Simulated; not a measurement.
# Bi2Ba2F6, a composed functional: a self-consistent calculation at fixed positions

Program: an electronic-structure code (development build), plane waves with its own PAW datasets. The cell is a known structure type with other elements put in, then strained and with its atoms displaced. It was generated, and needn't be a real material.

## Input

Lengths are in Å, energies in eV and positions fractional. Keys for the starting density, mixing and convergence are left out.

```yaml
crystal:
  lattice:
    - [-0.045207, 6.26902, 0.002861]
    - [3.175916, -3.155171, 4.434912]
    - [3.156272, 3.109627, -4.435024]
  atoms:
    - { symbol: Bi, position: [0.986175, 0.979294, 0.987267] }
    - { symbol: Bi, position: [0.504072, 0.493387, 0.510138] }
    - { symbol: Ba, position: [0.242369, 0.763827, 0.286117] }
    - { symbol: Ba, position: [0.745786, 0.247229, 0.740824] }
    - { symbol: F, position: [0.230195, 0.251759, 0.29699] }
    - { symbol: F, position: [0.275397, 0.788722, 0.712576] }
    - { symbol: F, position: [0.774146, 0.767152, 0.702343] }
    - { symbol: F, position: [0.712492, 0.228209, 0.300059] }
    - { symbol: F, position: [0.232826, 0.29013, 0.790324] }
    - { symbol: F, position: [0.755089, 0.685201, 0.202145] }
kpoints:
  mp_grid: { grid: [4, 4, 4], shift: [0.0, 0.5, 0.0] }
magnetization:
  spin_polarized: false
scf:
  occupations: { method: fermi_dirac }
  lower_state_search: "off"
hamiltonian:
  pseudopotentials: { kind: paw }
  xc:
    exchange: { pbe: { weight: 1.0, kappa: 1.007, mu: 0.2339 } }
    correlation: pbe
basis:
  ecutwfc: 420
```

## Result

- Free energy: -41655.8524 eV per cell, -4165.5852 eV per atom (its zero depends on the PAW datasets)
- Energy extrapolated to zero smearing: -41655.7681 eV per cell
- Valence electrons: 92
- k-points at the start of the run: 32
- Spin: not polarised

Electrons near each atom are the smooth valence density's integral over a sphere (radii in Å: Bi 1.40, Ba 1.40, F 0.96). The spheres may overlap, only waves up to 11 Å⁻¹ are summed, and the values aren't ionic charges.

| Atom | Electrons |
|---|---|
| Bi 1 | 12.96 |
| Bi 2 | 13.08 |
| Ba 3 | 7.39 |
| Ba 4 | 7.39 |
| F 5 | 6.73 |
| F 6 | 6.74 |
| F 7 | 6.79 |
| F 8 | 6.74 |
| F 9 | 6.74 |
| F 10 | 6.73 |

Long-wave Fourier components of the smooth valence density, as its integral over the cell times exp(-iG·r), in electrons:

| h k l | d, Å | Re | Im |
|---|---|---|---|
| 0 0 1 | 5.161 | -5.47 | 2.03 |
| 0 1 0 | 5.147 | -0.43 | 0.53 |
| 1 0 0 | 5.122 | 0.28 | 1.22 |
| 1 -1 1 | 5.117 | 0.38 | 1.96 |
| 1 -1 0 | 4.487 | 21.7 | -3.02 |
| 0 1 -1 | 4.436 | 20.6 | -0.42 |
| 1 0 1 | 4.423 | 22.3 | 2.26 |
| 0 1 1 | 3.166 | 11.0 | 3.23 |
| 1 0 -1 | 3.159 | 13.7 | 0.27 |
| 1 -2 1 | 3.151 | 14.6 | -0.95 |
| 1 -1 2 | 3.134 | 12.2 | -1.77 |
| 2 -1 1 | 3.134 | 12.4 | -1.21 |
| 1 1 0 | 3.130 | 12.3 | 1.28 |
| 1 -1 -1 | 2.709 | 6.53 | -0.79 |

This state isn't known to be the ground state.
